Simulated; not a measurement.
# Ba6N4In4, PBE: a self-consistent calculation at fixed positions

Program: an electronic-structure code (development build), plane waves with its own PAW datasets. The cell is a known structure type with other elements put in, then strained and with its atoms displaced. It was generated, and needn't be a real material.

## Input

Lengths are in Å, energies in eV and positions fractional. Keys for the starting density, mixing and convergence are left out.

```yaml
crystal:
  lattice:
    - [9.827549, 0.007862, 0.198508]
    - [0.003307, 4.052829, 0.035573]
    - [-3.945241, 0.078354, 9.280543]
  atoms:
    - { symbol: Ba, position: [0.019706, 0.249173, 0.175599] }
    - { symbol: Ba, position: [0.980731, 0.727565, 0.826293] }
    - { symbol: "N", position: [0.073213, 0.271193, 0.677455] }
    - { symbol: "N", position: [0.92633, 0.733429, 0.324905] }
    - { symbol: "N", position: [0.196065, 0.240229, 0.005516] }
    - { symbol: "N", position: [0.804686, 0.786025, 0.995633] }
    - { symbol: In, position: [0.241372, 0.250055, 0.851962] }
    - { symbol: In, position: [0.759977, 0.740612, 0.171132] }
    - { symbol: In, position: [0.414371, 0.240628, 0.448902] }
    - { symbol: In, position: [0.581276, 0.775629, 0.55096] }
    - { symbol: Ba, position: [0.606558, 0.228614, 0.848745] }
    - { symbol: Ba, position: [0.38546, 0.752668, 0.131474] }
    - { symbol: Ba, position: [0.809573, 0.25558, 0.444282] }
    - { symbol: Ba, position: [0.202887, 0.73071, 0.56243] }
kpoints:
  mp_grid: { grid: [2, 5, 2], shift: [0.5, 0.0, 0.5] }
magnetization:
  spin_polarized: false
scf:
  occupations: { method: fermi_dirac }
  lower_state_search: "off"
hamiltonian:
  pseudopotentials: { kind: paw }
  xc: pbe
basis:
  ecutwfc: 420
```

## Result

- Free energy: -59624.8676 eV per cell, -4258.9191 eV per atom (its zero depends on the PAW datasets)
- Energy extrapolated to zero smearing: -59624.7412 eV per cell
- Valence electrons: 132
- k-points at the start of the run: 10
- Spin: not polarised

Electrons near each atom are the smooth valence density's integral over a sphere (radii in Å: Ba 1.40, N 1.02, In 1.40). The spheres may overlap, only waves up to 11 Å⁻¹ are summed, and the values aren't ionic charges.

| Atom | Electrons |
|---|---|
| Ba 1 | 7.42 |
| Ba 2 | 7.43 |
| N 3 | 4.79 |
| N 4 | 4.91 |
| N 5 | 4.95 |
| N 6 | 4.73 |
| In 7 | 12.51 |
| In 8 | 12.34 |
| In 9 | 11.71 |
| In 10 | 11.72 |
| Ba 11 | 7.41 |
| Ba 12 | 7.42 |
| Ba 13 | 7.44 |
| Ba 14 | 7.43 |

Long-wave Fourier components of the smooth valence density, as its integral over the cell times exp(-iG·r), in electrons:

| h k l | d, Å | Re | Im |
|---|---|---|---|
| 0 0 1 | 9.357 | -2.03 | 0.03 |
| 1 0 0 | 9.122 | 2.00 | -0.86 |
| 1 0 -1 | 8.245 | -1.40 | -0.83 |
| 1 0 1 | 5.575 | 27.8 | -2.50 |
| 1 0 -2 | 4.985 | -22.7 | -3.98 |
| 2 0 -1 | 4.878 | -37.7 | -1.56 |
| 0 0 2 | 4.679 | 11.0 | 0.65 |
| 2 0 0 | 4.561 | -6.90 | 1.30 |
| 2 0 -2 | 4.123 | 3.16 | 2.17 |
| 0 1 0 | 4.052 | 0.98 | -0.23 |
| 0 1 1 | 3.743 | 12.0 | -0.19 |
| 1 1 0 | 3.715 | -27.7 | 0.97 |
| 0 1 -1 | 3.695 | -11.3 | -0.90 |
| 1 -1 0 | 3.692 | 20.3 | 1.50 |

This state isn't known to be the ground state.
